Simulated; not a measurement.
# O4Cl2Cd2Tl2, r2SCANh: a self-consistent calculation at fixed positions

Program: an electronic-structure code (development build), plane waves with its own PAW datasets. The cell is a known structure type with other elements put in, at an estimated volume. It was generated, and needn't be a real material.

## Input

Lengths are in Å, energies in eV and positions fractional. Keys for the starting density, mixing and convergence are left out.

```yaml
crystal:
  lattice:
    - [7.468637, 0.0, 0.0]
    - [0.0, 4.074688, 0.0]
    - [-1.192041, 0.0, 5.8439]
  atoms:
    - { symbol: O, position: [0.864, 0.25, 0.513] }
    - { symbol: O, position: [0.136, 0.75, 0.487] }
    - { symbol: O, position: [0.4, 0.25, 0.555] }
    - { symbol: O, position: [0.6, 0.75, 0.445] }
    - { symbol: Cl, position: [0.8182, 0.75, 0.036] }
    - { symbol: Cl, position: [0.1818, 0.25, 0.964] }
    - { symbol: Cd, position: [0.9092, 0.75, 0.6637] }
    - { symbol: Cd, position: [0.0908, 0.25, 0.3363] }
    - { symbol: Tl, position: [0.5954, 0.25, 0.3101] }
    - { symbol: Tl, position: [0.4046, 0.75, 0.6899] }
kpoints:
  mp_grid: { grid: [2, 3, 2], shift: [0, 0, 0] }
magnetization:
  spin_polarized: false
scf:
  occupations: { method: cold, width: 0.0146 }
hamiltonian:
  pseudopotentials: { kind: paw }
  xc: r2scanh
basis:
  ecutwfc: 500
```

## Result

The hybrid ran on the mesh above. Its free energy and density were then corrected to a 3×5×3 mesh, by adding the change that an r2SCAN run showed between the two meshes.

- Free energy: -43888.9038 eV per cell, -4388.8904 eV per atom (its zero depends on the PAW datasets)
- Valence electrons: 104
- k-points at the start of the run: 8
- Spin: not polarised

Electrons near each atom are the smooth valence density's integral over a sphere (radii in Å: O 0.95, Cl 1.28, Cd 1.40, Tl 1.40). The spheres may overlap, only waves up to 11 Å⁻¹ are summed, and the values aren't ionic charges.

| Atom | Electrons |
|---|---|
| O 1 | 5.69 |
| O 2 | 5.69 |
| O 3 | 5.63 |
| O 4 | 5.63 |
| Cl 5 | 6.21 |
| Cl 6 | 6.21 |
| Cd 7 | 18.77 |
| Cd 8 | 18.77 |
| Tl 9 | 11.25 |
| Tl 10 | 11.25 |

Long-wave Fourier components of the smooth valence density, as its integral over the cell times exp(-iG·r), in electrons:

| h k l | d, Å | Re | Im |
|---|---|---|---|
| 1 0 0 | 7.318 | 15.8 | 0.00 |
| 0 0 1 | 5.844 | -36.6 | 0.00 |
| 1 0 -1 | 5.089 | -1.51 | 0.00 |
| 1 0 1 | 4.178 | -5.16 | 0.00 |
| 2 0 0 | 3.659 | 14.2 | 0.00 |
| 1 1 0 | 3.560 | -13.1 | 0.00 |
| 1 -1 0 | 3.560 | 13.1 | 0.00 |
| 2 0 -1 | 3.424 | 23.5 | 0.00 |
| 0 1 1 | 3.342 | -32.9 | 0.00 |
| 0 1 -1 | 3.342 | 32.9 | 0.00 |
| 1 1 -1 | 3.181 | 6.45 | 0.00 |
| 1 -1 -1 | 3.181 | -6.45 | 0.00 |
| 1 0 -2 | 2.922 | -7.35 | 0.00 |
| 0 0 2 | 2.922 | -0.57 | 0.00 |

This state isn't known to be the ground state.
